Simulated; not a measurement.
# Zn4Na4Co6, a composed functional: a self-consistent calculation at fixed positions

Program: an electronic-structure code (development build), plane waves with its own PAW datasets. The cell is a known structure type with other elements put in, at an estimated volume. It was generated, and needn't be a real material.

## Input

Lengths are in Å, energies in eV and positions fractional. Keys for the starting density, mixing and convergence are left out.

```yaml
crystal:
  lattice:
    - [6.056981, 0.0, 0.0]
    - [0.0, 6.194356, 0.0]
    - [-2.833741, 0.0, 5.431988]
  atoms:
    - { symbol: Zn, position: [0.335, 0.122, 0.073] }
    - { symbol: Zn, position: [0.665, 0.622, 0.427] }
    - { symbol: Zn, position: [0.665, 0.878, 0.927] }
    - { symbol: Zn, position: [0.335, 0.378, 0.573] }
    - { symbol: Na, position: [0.152, 0.846, 0.411] }
    - { symbol: Na, position: [0.848, 0.346, 0.089] }
    - { symbol: Na, position: [0.848, 0.154, 0.589] }
    - { symbol: Na, position: [0.152, 0.654, 0.911] }
    - { symbol: Co, position: [0.372, 0.425, 0.247] }
    - { symbol: Co, position: [0.628, 0.925, 0.253] }
    - { symbol: Co, position: [0.628, 0.575, 0.753] }
    - { symbol: Co, position: [0.372, 0.075, 0.747] }
    - { symbol: Co, position: [0.0, 0.0, 0.0] }
    - { symbol: Co, position: [0.0, 0.5, 0.5] }
kpoints:
  mp_grid: { grid: [4, 3, 4], shift: [0.0, 0.5, 0.0] }
magnetization:
  spin_polarized: false
scf:
  occupations: { method: fermi_dirac }
  lower_state_search: "off"
hamiltonian:
  pseudopotentials: { kind: paw }
  xc: { exchange: { rpbe: 0.68, rpw86: 0.32 }, correlation: pbe }
basis:
  ecutwfc: 420
```

## Result

- Free energy: -50097.1830 eV per cell, -3578.3702 eV per atom (its zero depends on the PAW datasets)
- Energy extrapolated to zero smearing: -50096.7758 eV per cell
- Valence electrons: 186
- k-points at the start of the run: 20
- Spin: not polarised

Electrons near each atom are the smooth valence density's integral over a sphere (radii in Å: Zn 1.40, Na 1.40, Co 1.39). The spheres may overlap, only waves up to 11 Å⁻¹ are summed, and the values aren't ionic charges.

| Atom | Electrons |
|---|---|
| Zn 1 | 12.62 |
| Zn 2 | 12.62 |
| Zn 3 | 12.62 |
| Zn 4 | 12.62 |
| Na 5 | 8.63 |
| Na 6 | 8.63 |
| Na 7 | 8.63 |
| Na 8 | 8.63 |
| Co 9 | 17.09 |
| Co 10 | 17.09 |
| Co 11 | 17.09 |
| Co 12 | 17.09 |
| Co 13 | 17.05 |
| Co 14 | 17.05 |

Long-wave Fourier components of the smooth valence density, as its integral over the cell times exp(-iG·r), in electrons:

| h k l | d, Å | Re | Im |
|---|---|---|---|
| 1 0 0 | 5.370 | -15.0 | 0.00 |
| 0 1 1 | 4.084 | 38.7 | 0.00 |
| 0 1 -1 | 4.084 | 38.7 | 0.00 |
| 1 1 0 | 4.058 | -21.9 | 0.00 |
| 1 -1 0 | 4.058 | 21.9 | 0.00 |
| 1 1 -1 | 3.987 | -10.4 | 0.00 |
| 1 -1 -1 | 3.987 | -10.4 | 0.00 |
| 0 2 0 | 3.097 | 47.4 | 0.00 |
| 1 0 -2 | 3.060 | 62.0 | 0.00 |
| 1 1 1 | 2.813 | 23.1 | 0.00 |
| 1 -1 1 | 2.813 | 23.1 | 0.00 |
| 1 1 -2 | 2.743 | 13.2 | 0.00 |
| 1 -1 -2 | 2.743 | -13.2 | 0.00 |
| 2 1 -1 | 2.719 | 59.1 | 0.00 |

This state isn't known to be the ground state.
